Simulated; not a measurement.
# Be4Te3Se, a composed functional: a self-consistent calculation at fixed positions

Program: an electronic-structure code (development build), plane waves with its own PAW datasets. The cell is a crystal's, with a point defect. It was generated, and needn't be a real material.

## Input

Lengths are in Å, energies in eV and positions fractional. Keys for the starting density, mixing and convergence are left out.

```yaml
crystal:
  lattice:
    - [-2.544101, 2.650556, 5.25295]
    - [2.726604, -2.58748, 5.312663]
    - [2.6502, 2.633865, 0.061395]
  atoms:
    - { symbol: Be, position: [0.98046, 0.016112, 0.967853] }
    - { symbol: Be, position: [0.992462, 0.507309, 0.492396] }
    - { symbol: Be, position: [0.49973, 0.993653, 0.501314] }
    - { symbol: Be, position: [0.504385, 0.498609, 0.003369] }
    - { symbol: Te, position: [0.133431, 0.108878, 0.489335] }
    - { symbol: Se, position: [0.121704, 0.632166, 0.002811] }
    - { symbol: Te, position: [0.626752, 0.122401, 0.008067] }
    - { symbol: Te, position: [0.631438, 0.622973, 0.500852] }
kpoints:
  mp_grid: { grid: [3, 3, 5], shift: [0.5, 0.5, 0.0] }
magnetization:
  spin_polarized: false
scf:
  occupations: { method: fermi_dirac }
  lower_state_search: "off"
hamiltonian:
  pseudopotentials: { kind: paw }
  xc: { exchange: rpbe, correlation: vwn5 }
total_charge: -2
basis:
  ecutwfc: 420
```

## Result

- Free energy: -27024.6665 eV per cell, -3378.0833 eV per atom (its zero depends on the PAW datasets)
- Energy extrapolated to zero smearing: -27024.6106 eV per cell
- Valence electrons: 74
- k-points at the start of the run: 23
- Spin: not polarised

Electrons near each atom are the smooth valence density's integral over a sphere (radii in Å: Be 1.31, Te 1.40, Se 1.40). The spheres may overlap, only waves up to 11 Å⁻¹ are summed, and the values aren't ionic charges.

| Atom | Electrons |
|---|---|
| Be 1 | 2.65 |
| Be 2 | 2.35 |
| Be 3 | 2.70 |
| Be 4 | 2.46 |
| Te 5 | 14.65 |
| Se 6 | 15.37 |
| Te 7 | 14.69 |
| Te 8 | 14.70 |

Long-wave Fourier components of the smooth valence density, as its integral over the cell times exp(-iG·r), in electrons:

| h k l | d, Å | Re | Im |
|---|---|---|---|
| 0 1 0 | 6.123 | 1.04 | 1.90 |
| 1 0 0 | 6.032 | 0.61 | 0.07 |
| 1 1 0 | 5.280 | 0.56 | 0.71 |
| 0 0 1 | 3.735 | 1.21 | -1.32 |
| 1 -1 0 | 3.715 | -1.37 | -2.67 |
| 0 1 1 | 3.223 | -1.81 | 0.07 |
| 1 2 0 | 3.201 | -0.51 | -1.49 |
| 1 0 1 | 3.196 | 1.08 | -0.75 |
| 2 1 0 | 3.162 | 1.50 | 0.69 |
| 1 0 -1 | 3.156 | 1.75 | -0.47 |
| 0 1 -1 | 3.155 | -0.54 | 1.23 |
| 1 1 1 | 3.097 | 2.92 | 40.4 |
| 0 2 0 | 3.061 | 4.24 | -39.8 |
| 2 0 0 | 3.016 | 1.13 | -39.2 |

This state isn't known to be the ground state.
